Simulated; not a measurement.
# Co4Si2O8, PBE +U: a self-consistent calculation at fixed positions

Program: an electronic-structure code (development build), plane waves with its own PAW datasets. The cell is a known structure type with other elements put in, at an estimated volume. It was generated, and needn't be a real material.

## Input

Lengths are in Å, energies in eV and positions fractional. Keys for the starting density, mixing and convergence are left out.

```yaml
crystal:
  lattice:
    - [0.0, 4.1716683, 4.1716683]
    - [4.1716683, 0.0, 4.1716683]
    - [4.1716683, 4.1716683, 0.0]
  atoms:
    - { symbol: Co, position: [0.625, 0.625, 0.625] }
    - { symbol: Co, position: [0.125, 0.625, 0.625] }
    - { symbol: Co, position: [0.625, 0.625, 0.125] }
    - { symbol: Co, position: [0.625, 0.125, 0.625] }
    - { symbol: Si, position: [0.0, 0.0, 0.0] }
    - { symbol: Si, position: [0.25, 0.25, 0.25] }
    - { symbol: O, position: [0.3654, 0.3654, 0.3654] }
    - { symbol: O, position: [0.3462, 0.8846, 0.8846] }
    - { symbol: O, position: [0.3654, 0.3654, 0.9038] }
    - { symbol: O, position: [0.8846, 0.3462, 0.8846] }
    - { symbol: O, position: [0.9038, 0.3654, 0.3654] }
    - { symbol: O, position: [0.8846, 0.8846, 0.8846] }
    - { symbol: O, position: [0.3654, 0.9038, 0.3654] }
    - { symbol: O, position: [0.8846, 0.8846, 0.3462] }
kpoints:
  mp_grid: { grid: [4, 4, 4], shift: [0.0, 0.0, 0.0] }
magnetization:
  spin_polarized: true
scf:
  occupations: { method: fermi_dirac, width: 0.0584 }
hamiltonian:
  pseudopotentials: { kind: paw }
  xc: pbe
  hubbard:
    projectors: all-electron-ortho-atomic
    sites: [{ species: Co, l: d, u_eff: 6.32 }]
basis:
  ecutwfc: 420
```

## Result

- Free energy: -26312.2324 eV per cell, -1879.4452 eV per atom (its zero depends on the PAW datasets)
- Energy extrapolated to zero smearing: -26312.2324 eV per cell
- Valence electrons: 124
- k-points at the start of the run: 36 (the crystal's symmetry wasn't imposed)
- Spin: collinear
- Total spin moment of the cell: about 12.0 μB

Electrons near each atom are the smooth valence density's integral over a sphere (radii in Å: Co 1.39, Si 1.40, O 0.95). The spheres may overlap, only waves up to 11 Å⁻¹ are summed, and the values aren't ionic charges. The spin moments are the program's own, from other spheres that don't overlap.

| Atom | Electrons | Spin moment, μB |
|---|---|---|
| Co 1 | 16.20 | 2.67 |
| Co 2 | 16.20 | 2.67 |
| Co 3 | 16.20 | 2.67 |
| Co 4 | 16.20 | 2.67 |
| Si 5 | 6.46 | 0.01 |
| Si 6 | 6.46 | 0.01 |
| O 7 | 5.81 | 0.07 |
| O 8 | 5.81 | 0.07 |
| O 9 | 5.81 | 0.07 |
| O 10 | 5.81 | 0.07 |
| O 11 | 5.81 | 0.07 |
| O 12 | 5.81 | 0.07 |
| O 13 | 5.81 | 0.07 |
| O 14 | 5.81 | 0.07 |

Long-wave Fourier components of the smooth valence density, as its integral over the cell times exp(-iG·r), in electrons:

| h k l | d, Å | Re | Im |
|---|---|---|---|
| 0 0 1 | 4.817 | -15.7 | 15.7 |
| 0 1 0 | 4.817 | -15.7 | 15.7 |
| 1 0 0 | 4.817 | -15.8 | 15.8 |
| 1 1 1 | 4.817 | -15.7 | -15.7 |
| 0 1 -1 | 2.950 | 2.11 | 0.00 |
| 1 0 -1 | 2.950 | 2.15 | 0.00 |
| 1 1 2 | 2.950 | 2.16 | 0.00 |
| 1 2 1 | 2.950 | 2.16 | 0.00 |
| 1 -1 0 | 2.950 | 2.15 | 0.00 |
| 2 1 1 | 2.950 | 2.10 | 0.00 |
| 0 1 2 | 2.516 | 17.2 | 17.2 |
| 0 2 1 | 2.516 | 17.2 | 17.2 |
| 1 0 2 | 2.516 | 17.1 | 17.1 |
| 1 2 2 | 2.516 | 17.0 | -17.0 |

This state isn't known to be the ground state.
